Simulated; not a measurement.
# In2ZnTe4, r2SCAN: a self-consistent calculation at fixed positions

Program: an electronic-structure code (development build), plane waves with its own PAW datasets. The cell is disordered. It was generated, and needn't be a real material.

## Input

Lengths are in Å, energies in eV and positions fractional. Keys for the starting density, mixing and convergence are left out.

```yaml
crystal:
  lattice:
    - [6.751762, -0.619931, 1.563268]
    - [-0.44101, 6.112604, 0.193827]
    - [0.840721, -0.26722, 6.050317]
  atoms:
    - { symbol: In, position: [0.500155, 0.159082, 0.558201] }
    - { symbol: In, position: [0.170386, 0.681894, 0.641412] }
    - { symbol: Zn, position: [0.400394, 0.003749, 0.094081] }
    - { symbol: Te, position: [0.022378, 0.516329, 0.196708] }
    - { symbol: Te, position: [0.889452, 0.988865, 0.124918] }
    - { symbol: Te, position: [0.625082, 0.672711, 0.706964] }
    - { symbol: Te, position: [0.011674, 0.152062, 0.581814] }
kpoints:
  mp_grid: { grid: [3, 3, 3], shift: [0.5, 0.0, 0.0] }
magnetization:
  spin_polarized: false
scf:
  occupations: { method: fermi_dirac }
  lower_state_search: "off"
hamiltonian:
  pseudopotentials: { kind: paw }
  xc: r2scan
basis:
  ecutwfc: 500
```

## Result

- Free energy: -42526.8339 eV per cell, -6075.2620 eV per atom (its zero depends on the PAW datasets)
- Energy extrapolated to zero smearing: -42526.7398 eV per cell
- Valence electrons: 102
- k-points at the start of the run: 14
- Spin: not polarised

Electrons near each atom are the smooth valence density's integral over a sphere (radii in Å: In 1.40, Zn 1.40, Te 1.40). The spheres may overlap, only waves up to 11 Å⁻¹ are summed, and the values aren't ionic charges.

| Atom | Electrons |
|---|---|
| In 1 | 11.26 |
| In 2 | 11.25 |
| Zn 3 | 10.81 |
| Te 4 | 13.93 |
| Te 5 | 13.90 |
| Te 6 | 13.95 |
| Te 7 | 13.95 |

Long-wave Fourier components of the smooth valence density, as the integral over the cell of the density times exp(-iG·r), in electrons:

| h k l | d, Å | Re | Im |
|---|---|---|---|
| 1 0 0 | 6.415 | 13.8 | -0.35 |
| 0 1 0 | 6.057 | 13.6 | 3.85 |
| 0 0 1 | 5.702 | -9.47 | 3.78 |
| 1 0 1 | 5.319 | 1.54 | -12.7 |
| 1 -1 0 | 4.787 | -5.93 | 5.93 |
| 0 1 1 | 4.226 | -1.86 | 2.56 |
| 1 -1 1 | 4.199 | -4.85 | 13.3 |
| 1 1 0 | 4.101 | -7.79 | -0.46 |
| 0 1 -1 | 4.081 | 13.1 | 14.0 |
| 1 1 1 | 3.821 | 4.55 | 12.5 |
| 1 0 -1 | 3.657 | 1.96 | 17.3 |
| 2 0 1 | 3.361 | 18.3 | 14.0 |
| 1 -1 -1 | 3.296 | -0.04 | -13.2 |
| 2 0 0 | 3.208 | 27.4 | -2.91 |

This state isn't known to be the ground state.
